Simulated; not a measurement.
# PrH2Sc4Ag4, r2SCAN: a self-consistent calculation at fixed positions

Program: an electronic-structure code (development build), plane waves with its own PAW datasets. The cell is a stack of two films. It was generated, and needn't be a real material.

## Input

Lengths are in Å, energies in eV and positions fractional. Keys for the starting density, mixing and convergence are left out.

```yaml
crystal:
  lattice:
    - [3.739062, 0.108171, 0.036999]
    - [1.095543, 3.479963, 0.09607]
    - [0.171704, 0.430869, 16.166904]
  atoms:
    - { symbol: Pr, position: [0.863725, 0.16905, 0.091149] }
    - { symbol: H, position: [0.148954, 0.550297, 0.146993] }
    - { symbol: H, position: [0.546563, 0.822222, 0.044234] }
    - { symbol: Sc, position: [0.30749, 0.613464, 0.352011] }
    - { symbol: Sc, position: [0.331658, 0.551847, 0.546239] }
    - { symbol: Sc, position: [0.295423, 0.580612, 0.732909] }
    - { symbol: Sc, position: [0.328535, 0.601397, 0.927287] }
    - { symbol: Ag, position: [0.789868, 0.093715, 0.259316] }
    - { symbol: Ag, position: [0.81454, 0.096508, 0.447647] }
    - { symbol: Ag, position: [0.861497, 0.035356, 0.638348] }
    - { symbol: Ag, position: [0.828963, 0.063461, 0.827718] }
kpoints:
  mp_grid: { grid: [5, 5, 2], shift: [0.0, 0.0, 0.0] }
magnetization:
  spin_polarized: false
scf:
  occupations: { method: fermi_dirac }
  lower_state_search: standard
hamiltonian:
  pseudopotentials: { kind: paw }
  xc: r2scan
basis:
  ecutwfc: 500
```

## Result

- Free energy: -45956.3330 eV per cell, -4177.8485 eV per atom (its zero depends on the PAW datasets)
- Energy extrapolated to zero smearing: -45956.0755 eV per cell
- Valence electrons: 135
- k-points at the start of the run: 26
- Spin: not polarised

Electrons near each atom are the smooth valence density's integral over a sphere (radii in Å: Pr 1.40, H 0.66, Sc 1.40, Ag 1.40). The spheres may overlap, only waves up to 11 Å⁻¹ are summed, and the values aren't ionic charges.

| Atom | Electrons |
|---|---|
| Pr 1 | 10.46 |
| H 2 | 0.65 |
| H 3 | 0.67 |
| Sc 4 | 9.55 |
| Sc 5 | 9.61 |
| Sc 6 | 9.66 |
| Sc 7 | 9.41 |
| Ag 8 | 18.19 |
| Ag 9 | 18.28 |
| Ag 10 | 18.35 |
| Ag 11 | 18.28 |

Long-wave Fourier components of the smooth valence density, as its integral over the cell times exp(-iG·r), in electrons:

| h k l | d, Å | Re | Im |
|---|---|---|---|
| 0 0 1 | 16.149 | -18.2 | 8.10 |
| 0 0 2 | 8.075 | -9.51 | 8.30 |
| 0 0 3 | 5.383 | -2.91 | 2.63 |
| 0 0 4 | 4.037 | -5.29 | -4.76 |
| 1 0 0 | 3.534 | 17.7 | 28.4 |
| 1 0 1 | 3.455 | 4.12 | -2.41 |
| 1 0 -1 | 3.450 | -9.59 | -7.41 |
| 0 1 0 | 3.443 | 28.3 | -14.4 |
| 0 1 1 | 3.403 | -14.5 | 0.83 |
| 0 1 -1 | 3.333 | 1.45 | 2.81 |
| 1 0 2 | 3.242 | -4.25 | -15.4 |
| 1 0 -2 | 3.233 | -6.37 | -3.58 |
| 0 0 5 | 3.230 | -3.45 | -26.4 |
| 0 1 2 | 3.227 | -13.8 | 1.69 |

This state isn't known to be the ground state.
